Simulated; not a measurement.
# Yb2Cu2Ga6, r2SCAN: a self-consistent calculation at fixed positions

Program: an electronic-structure code (development build), plane waves with its own PAW datasets. The cell is strained, with displaced atoms. It was generated, and needn't be a real material.

## Input

Lengths are in Å, energies in eV and positions fractional. Keys for the starting density, mixing and convergence are left out.

```yaml
crystal:
  lattice:
    - [0.07115, 4.153556, -0.015709]
    - [5.904965, -1.976864, 0.059989]
    - [2.938198, 0.079932, -7.801779]
  atoms:
    - { symbol: Yb, position: [0.980019, 0.998535, 0.49767] }
    - { symbol: Yb, position: [0.980528, 0.983984, 0.992721] }
    - { symbol: Cu, position: [0.358851, 0.768661, 0.816256] }
    - { symbol: Cu, position: [0.625251, 0.199587, 0.20978] }
    - { symbol: Ga, position: [0.755201, 0.507967, 0.881357] }
    - { symbol: Ga, position: [0.300776, 0.51063, 0.123988] }
    - { symbol: Ga, position: [0.292261, 0.505795, 0.62637] }
    - { symbol: Ga, position: [0.721537, 0.492536, 0.3818] }
    - { symbol: Ga, position: [0.383305, 0.786797, 0.297994] }
    - { symbol: Ga, position: [0.56265, 0.194154, 0.721477] }
kpoints:
  mp_grid: { grid: [5, 3, 3], shift: [0.0, 0.5, 0.5] }
magnetization:
  spin_polarized: false
scf:
  occupations: { method: fermi_dirac }
  lower_state_search: standard
hamiltonian:
  pseudopotentials: { kind: paw }
  xc: r2scan
basis:
  ecutwfc: 500
```

## Result

- Free energy: -63619.7183 eV per cell, -6361.9718 eV per atom (its zero depends on the PAW datasets)
- Energy extrapolated to zero smearing: -63619.5928 eV per cell
- Valence electrons: 164
- k-points at the start of the run: 23
- Spin: not polarised

Electrons near each atom are the smooth valence density's integral over a sphere (radii in Å: Yb 1.40, Cu 1.40, Ga 1.40). The spheres may overlap, only waves up to 11 Å⁻¹ are summed, and the values aren't ionic charges.

| Atom | Electrons |
|---|---|
| Yb 1 | 21.93 |
| Yb 2 | 22.00 |
| Cu 3 | 18.74 |
| Cu 4 | 18.64 |
| Ga 5 | 12.05 |
| Ga 6 | 12.06 |
| Ga 7 | 12.07 |
| Ga 8 | 12.05 |
| Ga 9 | 12.27 |
| Ga 10 | 12.22 |

Long-wave Fourier components of the smooth valence density, as its integral over the cell times exp(-iG·r), in electrons:

| h k l | d, Å | Re | Im |
|---|---|---|---|
| 0 0 1 | 7.827 | 6.21 | 0.23 |
| 0 1 0 | 5.576 | 10.1 | 4.67 |
| 0 1 1 | 5.528 | -10.7 | 2.92 |
| 0 1 -1 | 3.945 | 11.4 | 5.56 |
| 1 0 0 | 3.928 | -9.12 | 1.31 |
| 0 0 2 | 3.913 | -4.21 | 8.60 |
| 0 1 2 | 3.894 | -2.94 | 6.89 |
| 1 -1 0 | 3.854 | 0.13 | 1.77 |
| 1 0 1 | 3.708 | 10.1 | 1.20 |
| 1 -1 -1 | 3.622 | -3.85 | -2.74 |
| 1 0 -1 | 3.343 | -13.3 | -2.73 |
| 1 -1 1 | 3.314 | -7.60 | 1.84 |
| 1 0 2 | 2.970 | 43.1 | 9.04 |
| 0 2 1 | 2.969 | -6.47 | 0.32 |

This state isn't known to be the ground state.
